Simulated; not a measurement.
# F6NiNb, RPBE: a self-consistent calculation at fixed positions

Program: an electronic-structure code (development build), plane waves with its own PAW datasets. The cell is a known structure type with other elements put in, at an estimated volume. It was generated, and needn't be a real material.

## Input

Lengths are in Å, energies in eV and positions fractional. Keys for the starting density, mixing and convergence are left out.

```yaml
crystal:
  lattice:
    - [5.44353, 0.0, 0.0]
    - [-2.721765, 1.571414, 4.710946]
    - [2.721765, -4.714241, 0.0]
  atoms:
    - { symbol: F, position: [0.3454, 0.2598, 0.7457] }
    - { symbol: F, position: [0.7457, 0.2598, 0.1687] }
    - { symbol: F, position: [0.1687, 0.2598, 0.3454] }
    - { symbol: F, position: [0.6546, 0.7402, 0.2543] }
    - { symbol: F, position: [0.2543, 0.7402, 0.8313] }
    - { symbol: F, position: [0.8313, 0.7402, 0.6546] }
    - { symbol: Ni, position: [0.0, 0.0, 0.0], spin: 2.0 }
    - { symbol: Nb, position: [0.5, 0.5, 0.5], spin: 1.0 }
kpoints:
  mp_grid: { grid: [4, 4, 4], shift: [0.0, 0.5, 0.0] }
magnetization:
  spin_polarized: true
scf:
  occupations: { method: fermi_dirac, width: 0.0181 }
hamiltonian:
  pseudopotentials: { kind: paw }
  xc: rpbe
basis:
  ecutwfc: 420
```

## Result

- Free energy: -15270.4761 eV per cell, -1908.8095 eV per atom (its zero depends on the PAW datasets)
- Energy extrapolated to zero smearing: -15270.4734 eV per cell
- Valence electrons: 73
- k-points at the start of the run: 32 (the crystal's symmetry wasn't imposed)
- Spin: collinear
- Total spin moment of the cell: about 1.0 μB

Electrons near each atom are the smooth valence density's integral over a sphere (radii in Å: F 0.96, Ni 1.38, Nb 1.40). The spheres may overlap, only waves up to 11 Å⁻¹ are summed, and the values aren't ionic charges. The spin moments are the program's own, from other spheres that don't overlap.

| Atom | Electrons | Spin moment, μB |
|---|---|---|
| F 1 | 6.74 | 0.02 |
| F 2 | 6.74 | 0.02 |
| F 3 | 6.74 | 0.02 |
| F 4 | 6.74 | 0.02 |
| F 5 | 6.74 | 0.02 |
| F 6 | 6.74 | 0.02 |
| Ni 7 | 17.30 | 1.37 |
| Nb 8 | 11.84 | -0.28 |

Long-wave Fourier components of the smooth valence density, as the integral over the cell of the density times exp(-iG·r), in electrons:

| h k l | d, Å | Re | Im |
|---|---|---|---|
| 0 1 0 | 4.711 | 3.97 | 0.00 |
| 0 0 1 | 4.472 | 5.13 | 0.00 |
| 1 -1 1 | 4.472 | 5.13 | 0.00 |
| 1 0 0 | 4.472 | 5.13 | 0.00 |
| 0 1 -1 | 3.922 | 31.7 | 0.00 |
| 1 -1 0 | 3.922 | 31.7 | 0.00 |
| 1 0 1 | 3.922 | 31.7 | 0.00 |
| 0 1 1 | 2.827 | 12.0 | 0.00 |
| 1 1 0 | 2.827 | 12.0 | 0.00 |
| 1 -2 1 | 2.827 | 12.0 | 0.00 |
| 1 0 -1 | 2.722 | 5.88 | 0.00 |
| 1 -1 2 | 2.722 | 5.88 | 0.00 |
| 2 -1 1 | 2.722 | 5.88 | 0.00 |
| 0 2 -1 | 2.424 | 7.10 | 0.00 |

This state isn't known to be the ground state.
